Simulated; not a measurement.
# HgF2, r2SCAN: a self-consistent calculation at fixed positions

Program: an electronic-structure code (development build), plane waves with its own PAW datasets. The cell is a slab in vacuum. It was generated, and needn't be a real material.

## Input

Lengths are in Å, energies in eV and positions fractional. Keys for the starting density, mixing and convergence are left out.

```yaml
crystal:
  lattice:
    - [4.072512, 0.0, 0.0]
    - [1.941373, -3.377802, 0.0]
    - [0.0, 0.0, 18.32572852]
  atoms:
    - { symbol: Hg, position: [0.078592, 0.257963, 0.50552725] }
    - { symbol: F, position: [0.440146, 0.562271, 0.53617124] }
    - { symbol: F, position: [0.8676, 0.837972, 0.46382876] }
kpoints:
  mp_grid: { grid: [5, 5, 1], shift: [0.0, 0.5, 0.0] }
magnetization:
  spin_polarized: false
scf:
  occupations: { method: fermi_dirac }
  lower_state_search: "off"
hamiltonian:
  pseudopotentials: { kind: paw }
  xc: r2scan
efield:
  axis: 3
  dipole_correction: true
  amplitude: -0.075
basis:
  ecutwfc: 500
```

## Result

- Free energy: -15445.5015 eV per cell, -5148.5005 eV per atom (its zero depends on the PAW datasets)
- Energy extrapolated to zero smearing: -15445.5015 eV per cell
- Valence electrons: 34
- k-points at the start of the run: 13
- Spin: not polarised

Electrons near each atom are the smooth valence density's integral over a sphere (radii in Å: Hg 1.40, F 0.96). The spheres may overlap, only waves up to 11 Å⁻¹ are summed, and the values aren't ionic charges.

| Atom | Electrons |
|---|---|
| Hg 1 | 18.30 |
| F 2 | 6.67 |
| F 3 | 6.68 |

Long-wave Fourier components of the smooth valence density, as its integral over the cell times exp(-iG·r), in electrons:

| h k l | d, Å | Re | Im |
|---|---|---|---|
| 0 0 1 | 18.326 | -33.2 | 0.67 |
| 0 0 2 | 9.163 | 31.1 | -1.29 |
| 0 0 3 | 6.109 | -27.7 | 1.82 |
| 0 0 4 | 4.581 | 23.6 | -2.22 |
| 0 0 5 | 3.665 | -19.1 | 2.49 |
| 1 0 0 | 3.531 | 10.7 | -4.39 |
| 1 0 1 | 3.467 | -8.91 | 2.67 |
| 1 0 -1 | 3.467 | -12.3 | 6.12 |
| 1 1 0 | 3.444 | -2.83 | -6.17 |
| 1 1 1 | 3.385 | 4.60 | 7.68 |
| 1 1 -1 | 3.385 | 1.19 | 4.78 |
| 0 1 0 | 3.378 | -3.02 | -6.35 |
| 0 1 1 | 3.322 | 4.02 | 4.50 |
| 0 1 -1 | 3.322 | 1.84 | 8.37 |

This state isn't known to be the ground state.
